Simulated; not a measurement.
# Ca3V2O8, a composed functional: a self-consistent calculation at fixed positions

Program: an electronic-structure code (development build), plane waves with its own PAW datasets. The cell matches entry 9014364 of the Crystallography Open Database, at 1.018 times its volume per atom.

## Input

Lengths are in Å, energies in eV and positions fractional. Keys for the starting density, mixing and convergence are left out.

```yaml
crystal:
  lattice:
    - [0.0, 5.46447, 0.0]
    - [4.863975, -2.732235, 0.0]
    - [-1.64058, 2.732235, -6.340221]
  atoms:
    - { symbol: Ca, position: [0.0, 0.0, 0.0] }
    - { symbol: Ca, position: [0.7997, 0.1992, 0.5998] }
    - { symbol: Ca, position: [0.2003, 0.8008, 0.4002] }
    - { symbol: V, position: [0.5926, 0.4032, 0.218] }
    - { symbol: V, position: [0.4074, 0.5968, 0.782] }
    - { symbol: O, position: [0.734, 0.761, 0.293] }
    - { symbol: O, position: [0.266, 0.239, 0.707] }
    - { symbol: O, position: [0.674, 0.306, 0.958] }
    - { symbol: O, position: [0.326, 0.694, 0.042] }
    - { symbol: O, position: [0.7867, 0.7296, 0.6942] }
    - { symbol: O, position: [0.7513, 0.2704, 0.3058] }
    - { symbol: O, position: [0.2133, 0.2704, 0.3058] }
    - { symbol: O, position: [0.2487, 0.7296, 0.6942] }
kpoints:
  mp_grid: { grid: [4, 4, 3], shift: [0.0, 0.5, 0.0] }
magnetization:
  spin_polarized: false
scf:
  occupations: { method: fermi_dirac, width: 0.0483 }
  lower_state_search: "off"
hamiltonian:
  pseudopotentials: { kind: paw }
  xc: { exchange: r2scan, correlation: pbe }
basis:
  ecutwfc: 500
```

## Result

- Free energy: -15866.3995 eV per cell, -1220.4923 eV per atom (its zero depends on the PAW datasets)
- Energy extrapolated to zero smearing: -15866.3995 eV per cell
- Valence electrons: 104
- k-points at the start of the run: 24
- Spin: not polarised

Electrons near each atom are the smooth valence density's integral over a sphere (radii in Å: Ca 1.40, V 1.40, O 0.95). The spheres may overlap, only waves up to 11 Å⁻¹ are summed, and the values aren't ionic charges.

| Atom | Electrons |
|---|---|
| Ca 1 | 8.37 |
| Ca 2 | 8.41 |
| Ca 3 | 8.41 |
| V 4 | 14.87 |
| V 5 | 14.87 |
| O 6 | 5.79 |
| O 7 | 5.79 |
| O 8 | 5.80 |
| O 9 | 5.80 |
| O 10 | 5.75 |
| O 11 | 5.75 |
| O 12 | 5.75 |
| O 13 | 5.75 |

Long-wave Fourier components of the smooth valence density, as its integral over the cell times exp(-iG·r), in electrons:

| h k l | d, Å | Re | Im |
|---|---|---|---|
| 0 0 1 | 6.340 | -0.52 | 0.00 |
| 0 1 0 | 4.709 | -10.7 | 0.00 |
| 1 0 0 | 4.623 | -8.70 | 0.00 |
| 1 -1 1 | 4.623 | -8.70 | 0.00 |
| 0 1 -1 | 4.336 | 7.79 | 0.00 |
| 1 0 1 | 4.257 | 5.73 | 0.00 |
| 1 -1 0 | 4.257 | 5.73 | 0.00 |
| 0 1 1 | 3.395 | -11.9 | 0.00 |
| 1 0 -1 | 3.368 | -14.6 | 0.00 |
| 1 -1 2 | 3.368 | -14.6 | 0.00 |
| 0 0 2 | 3.170 | -20.4 | 0.00 |
| 0 1 -2 | 3.001 | 19.9 | 0.00 |
| 1 0 2 | 2.971 | 19.3 | 0.00 |
| 1 -1 -1 | 2.971 | 19.3 | 0.00 |

This state isn't known to be the ground state.
